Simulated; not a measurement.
# Ag2Hg2Ba2, a composed functional: a self-consistent calculation at fixed positions

Program: an electronic-structure code (development build), plane waves with its own PAW datasets. The cell is a known structure type with other elements put in, then strained and with its atoms displaced. It was generated, and needn't be a real material.

## Input

Lengths are in Å, energies in eV and positions fractional. Keys for the starting density, mixing and convergence are left out.

```yaml
crystal:
  lattice:
    - [2.399522, 4.35847, -0.003419]
    - [-2.347285, 4.32831, 0.050762]
    - [-0.102794, 0.051858, 9.220359]
  atoms:
    - { symbol: Ag, position: [0.977937, 0.019257, 0.006051] }
    - { symbol: Ag, position: [0.011094, 0.997907, 0.503537] }
    - { symbol: Hg, position: [0.33813, 0.310462, 0.746963] }
    - { symbol: Hg, position: [0.657619, 0.652648, 0.267609] }
    - { symbol: Ba, position: [0.310585, 0.344904, 0.261731] }
    - { symbol: Ba, position: [0.656387, 0.673024, 0.755372] }
kpoints:
  mp_grid: { grid: [4, 4, 2], shift: [0.0, 0.0, 0.0] }
magnetization:
  spin_polarized: false
scf:
  occupations: { method: cold, width: 0.0478 }
  lower_state_search: "off"
hamiltonian:
  pseudopotentials: { kind: paw }
  xc: { exchange: { slater: 0.7, rpbe: 0.3 }, correlation: lyp }
basis:
  ecutwfc: 420
```

## Result

- Free energy: -53551.4133 eV per cell, -8925.2355 eV per atom (its zero depends on the PAW datasets)
- Energy extrapolated to zero smearing: -53551.4129 eV per cell
- Valence electrons: 98
- k-points at the start of the run: 20
- Spin: not polarised

Electrons near each atom are the smooth valence density's integral over a sphere (radii in Å: Ag 1.40, Hg 1.40, Ba 1.40). The spheres may overlap, only waves up to 11 Å⁻¹ are summed, and the values aren't ionic charges.

| Atom | Electrons |
|---|---|
| Ag 1 | 17.92 |
| Ag 2 | 17.93 |
| Hg 3 | 18.75 |
| Hg 4 | 18.73 |
| Ba 5 | 7.49 |
| Ba 6 | 7.51 |

Long-wave Fourier components of the smooth valence density, as its integral over the cell times exp(-iG·r), in electrons:

| h k l | d, Å | Re | Im |
|---|---|---|---|
| 0 0 1 | 9.218 | -2.81 | -0.15 |
| 0 0 2 | 4.609 | -12.2 | 2.31 |
| 1 1 0 | 4.343 | 9.90 | -2.88 |
| 1 0 0 | 4.187 | 8.68 | 0.31 |
| 0 1 0 | 4.143 | 10.2 | -3.03 |
| 1 1 1 | 3.946 | -16.3 | -1.29 |
| 1 1 -1 | 3.912 | 18.2 | 5.18 |
| 1 0 -1 | 3.833 | -15.4 | 3.24 |
| 0 1 1 | 3.815 | 18.4 | 0.60 |
| 1 0 1 | 3.791 | 17.3 | 1.55 |
| 0 1 -1 | 3.744 | -16.2 | -5.73 |
| 1 1 2 | 3.179 | 45.4 | -1.71 |
| 1 1 -2 | 3.143 | 39.4 | 3.80 |
| 1 0 -2 | 3.122 | 45.1 | 4.80 |

This state isn't known to be the ground state.
